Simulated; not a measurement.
# Ti4Ga6, PBE: a self-consistent calculation at fixed positions

Program: an electronic-structure code (development build), plane waves with its own PAW datasets. The cell is a crystal's, with a point defect. It was generated, and needn't be a real material.

## Input

Lengths are in Å, energies in eV and positions fractional. Keys for the starting density, mixing and convergence are left out.

```yaml
crystal:
  lattice:
    - [6.252546, 0.068449, -0.108296]
    - [0.068449, 6.347151, -0.06835]
    - [-0.069106, -0.043616, 3.925133]
  atoms:
    - { symbol: Ti, position: [0.058063, 0.013823, 0.963342] }
    - { symbol: Ga, position: [0.495843, 0.528182, 0.528623] }
    - { symbol: Ga, position: [0.191199, 0.39735, 0.949063] }
    - { symbol: Ga, position: [0.590437, 0.201113, 0.991189] }
    - { symbol: Ga, position: [0.848548, 0.629019, 0.976516] }
    - { symbol: Ga, position: [0.42805, 0.821858, 0.029779] }
    - { symbol: Ti, position: [0.324124, 0.154739, 0.453836] }
    - { symbol: Ti, position: [0.88256, 0.286576, 0.489794] }
    - { symbol: Ga, position: [0.688513, 0.875178, 0.467568] }
    - { symbol: Ti, position: [0.123424, 0.702116, 0.506987] }
kpoints:
  mp_grid: { grid: [3, 3, 5], shift: [0.0, 0.0, 0.0] }
magnetization:
  spin_polarized: false
scf:
  occupations: { method: fermi_dirac }
  lower_state_search: "off"
hamiltonian:
  pseudopotentials: { kind: paw }
  xc: pbe
basis:
  ecutwfc: 420
```

## Result

- Free energy: -32698.5179 eV per cell, -3269.8518 eV per atom (its zero depends on the PAW datasets)
- Energy extrapolated to zero smearing: -32698.4016 eV per cell
- Valence electrons: 126
- k-points at the start of the run: 23
- Spin: not polarised

Electrons near each atom are the smooth valence density's integral over a sphere (radii in Å: Ti 1.40, Ga 1.40). The spheres may overlap, only waves up to 11 Å⁻¹ are summed, and the values aren't ionic charges.

| Atom | Electrons |
|---|---|
| Ti 1 | 11.09 |
| Ga 2 | 12.26 |
| Ga 3 | 12.41 |
| Ga 4 | 12.23 |
| Ga 5 | 12.27 |
| Ga 6 | 12.35 |
| Ti 7 | 11.21 |
| Ti 8 | 10.89 |
| Ga 9 | 12.25 |
| Ti 10 | 11.04 |

Long-wave Fourier components of the smooth valence density, as its integral over the cell times exp(-iG·r), in electrons:

| h k l | d, Å | Re | Im |
|---|---|---|---|
| 0 1 0 | 6.345 | -1.16 | 1.35 |
| 1 0 0 | 6.249 | -5.15 | -3.13 |
| 1 1 0 | 4.500 | -8.39 | 1.20 |
| 1 -1 0 | 4.406 | 0.57 | 1.74 |
| 0 0 1 | 3.923 | 2.77 | 2.48 |
| 1 0 -1 | 3.375 | 2.69 | -8.68 |
| 0 1 -1 | 3.369 | 1.98 | 4.82 |
| 0 1 1 | 3.305 | 4.74 | -8.36 |
| 1 0 1 | 3.272 | 5.94 | 0.79 |
| 0 2 0 | 3.172 | -11.0 | -1.68 |
| 2 0 0 | 3.124 | 4.35 | -3.74 |
| 1 1 -1 | 3.017 | -5.29 | -4.57 |
| 1 -1 -1 | 2.944 | -6.70 | -10.8 |
| 1 -1 1 | 2.916 | -6.05 | -3.80 |

This state isn't known to be the ground state.
